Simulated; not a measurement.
# Er2Ba2S6Zn2, PBE: a self-consistent calculation at fixed positions

Program: an electronic-structure code (development build), plane waves with its own PAW datasets. The cell is a known structure type with other elements put in, at an estimated volume. It was generated, and needn't be a real material.

## Input

Lengths are in Å, energies in eV and positions fractional. Keys for the starting density, mixing and convergence are left out.

```yaml
crystal:
  lattice:
    - [3.905628, 0.0, 0.0]
    - [1.952814, -7.502722, 0.0]
    - [0.0, 0.0, -10.300968]
  atoms:
    - { symbol: Er, position: [0.0, 0.0, 0.0] }
    - { symbol: Er, position: [0.0, 0.0, 0.5] }
    - { symbol: Ba, position: [0.74114, 0.51772, 0.75] }
    - { symbol: Ba, position: [0.25886, 0.48228, 0.25] }
    - { symbol: S, position: [0.38191, 0.23618, 0.94343] }
    - { symbol: S, position: [0.61809, 0.76382, 0.44343] }
    - { symbol: S, position: [0.61809, 0.76382, 0.05657] }
    - { symbol: S, position: [0.38191, 0.23618, 0.55657] }
    - { symbol: S, position: [0.05438, 0.89124, 0.75] }
    - { symbol: S, position: [0.94562, 0.10876, 0.25] }
    - { symbol: Zn, position: [0.4595, 0.081, 0.75] }
    - { symbol: Zn, position: [0.5405, 0.919, 0.25] }
kpoints:
  mp_grid: { grid: [5, 3, 2], shift: [0.5, 0.0, 0.0] }
magnetization:
  spin_polarized: false
scf:
  occupations: { method: fermi_dirac }
  lower_state_search: "off"
hamiltonian:
  pseudopotentials: { kind: paw }
  xc: pbe
basis:
  ecutwfc: 420
```

## Result

- Free energy: -48140.6548 eV per cell, -4011.7212 eV per atom (its zero depends on the PAW datasets)
- Energy extrapolated to zero smearing: -48140.0742 eV per cell
- Valence electrons: 124
- k-points at the start of the run: 16
- Spin: not polarised

Electrons near each atom are the smooth valence density's integral over a sphere (radii in Å: Er 1.40, Ba 1.40, S 1.32, Zn 1.40). The spheres may overlap, only waves up to 11 Å⁻¹ are summed, and the values aren't ionic charges.

| Atom | Electrons |
|---|---|
| Er 1 | 20.15 |
| Er 2 | 20.15 |
| Ba 3 | 7.32 |
| Ba 4 | 7.32 |
| S 5 | 5.40 |
| S 6 | 5.40 |
| S 7 | 5.40 |
| S 8 | 5.40 |
| S 9 | 5.45 |
| S 10 | 5.45 |
| Zn 11 | 11.51 |
| Zn 12 | 11.51 |

Long-wave Fourier components of the smooth valence density, as its integral over the cell times exp(-iG·r), in electrons:

| h k l | d, Å | Re | Im |
|---|---|---|---|
| 0 1 0 | 7.503 | 54.1 | 0.00 |
| 0 1 1 | 6.065 | 9.59 | 0.00 |
| 0 1 -1 | 6.065 | -9.59 | 0.00 |
| 0 0 2 | 5.151 | 8.49 | 0.00 |
| 0 1 2 | 4.246 | 23.4 | 0.00 |
| 0 1 -2 | 4.246 | 23.4 | 0.00 |
| 1 0 0 | 3.780 | 10.6 | 0.00 |
| 1 1 0 | 3.780 | 10.6 | 0.00 |
| 0 2 0 | 3.751 | 39.1 | 0.00 |
| 1 0 1 | 3.548 | 1.35 | 0.00 |
| 1 0 -1 | 3.548 | -1.35 | 0.00 |
| 1 1 1 | 3.548 | -1.35 | 0.00 |
| 1 1 -1 | 3.548 | 1.35 | 0.00 |
| 0 2 1 | 3.525 | 11.5 | 0.00 |

This state isn't known to be the ground state.
